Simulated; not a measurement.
# InBa2Cl6Na, BLYP: a self-consistent calculation at fixed positions

Program: an electronic-structure code (development build), plane waves with its own PAW datasets. The cell is a known structure type with other elements put in, at an estimated volume, with no exact symmetry. It was generated, and needn't be a real material.

## Input

Lengths are in Å, energies in eV and positions fractional. Keys for the starting density, mixing and convergence are left out.

```yaml
crystal:
  lattice:
    - [0.04244603, 5.16460371, 5.00171368]
    - [4.98518495, 0.06632329, 4.97783543]
    - [5.00880918, 5.16435069, 0.04269905]
  atoms:
    - { symbol: In, position: [0.510423, 0.485835, 0.513062] }
    - { symbol: Ba, position: [0.280731, 0.234749, 0.239724] }
    - { symbol: Ba, position: [0.746634, 0.7472, 0.753251] }
    - { symbol: Cl, position: [0.746821, 0.255697, 0.263108] }
    - { symbol: Cl, position: [0.262015, 0.734613, 0.24606] }
    - { symbol: Cl, position: [0.274677, 0.74395, 0.742038] }
    - { symbol: Cl, position: [0.71394, 0.283712, 0.740376] }
    - { symbol: Cl, position: [0.259391, 0.250996, 0.755207] }
    - { symbol: Cl, position: [0.736449, 0.739983, 0.260532] }
    - { symbol: Na, position: [0.016111, 0.012501, 0.980211] }
kpoints:
  mp_grid: { grid: [3, 3, 3], shift: [0.5, 0.0, 0.0] }
magnetization:
  spin_polarized: false
scf:
  occupations: { method: fermi_dirac }
  lower_state_search: "off"
hamiltonian:
  pseudopotentials: { kind: paw }
  xc: blyp
basis:
  ecutwfc: 420
```

## Result

- Free energy: -25560.5413 eV per cell, -2556.0541 eV per atom (its zero depends on the PAW datasets)
- Energy extrapolated to zero smearing: -25560.4530 eV per cell
- Valence electrons: 84
- k-points at the start of the run: 14
- Spin: not polarised

Electrons near each atom are the smooth valence density's integral over a sphere (radii in Å: In 1.40, Ba 1.40, Cl 1.28, Na 1.40). The spheres may overlap, only waves up to 11 Å⁻¹ are summed, and the values aren't ionic charges.

| Atom | Electrons |
|---|---|
| In 1 | 12.01 |
| Ba 2 | 7.32 |
| Ba 3 | 7.31 |
| Cl 4 | 6.33 |
| Cl 5 | 6.27 |
| Cl 6 | 6.33 |
| Cl 7 | 6.40 |
| Cl 8 | 6.34 |
| Cl 9 | 6.32 |
| Na 10 | 8.55 |

Long-wave Fourier components of the smooth valence density, as its integral over the cell times exp(-iG·r), in electrons:

| h k l | d, Å | Re | Im |
|---|---|---|---|
| 1 1 1 | 5.858 | -3.86 | 0.13 |
| 1 0 0 | 5.793 | -7.99 | -0.13 |
| 0 0 1 | 5.793 | -3.39 | 1.84 |
| 0 1 0 | 5.758 | -4.86 | -1.39 |
| 1 0 1 | 5.131 | 16.7 | -3.15 |
| 0 1 1 | 4.975 | 16.6 | -0.81 |
| 1 1 0 | 4.968 | 16.5 | -1.77 |
| 1 1 2 | 3.595 | 16.0 | -1.11 |
| 2 1 1 | 3.593 | 15.9 | -5.54 |
| 1 -1 0 | 3.549 | 16.1 | -3.36 |
| 0 1 -1 | 3.546 | 15.8 | 0.65 |
| 1 2 1 | 3.522 | 15.6 | 0.32 |
| 1 0 -1 | 3.509 | 15.4 | -2.19 |
| 2 1 2 | 3.099 | -1.24 | 1.65 |

This state isn't known to be the ground state.
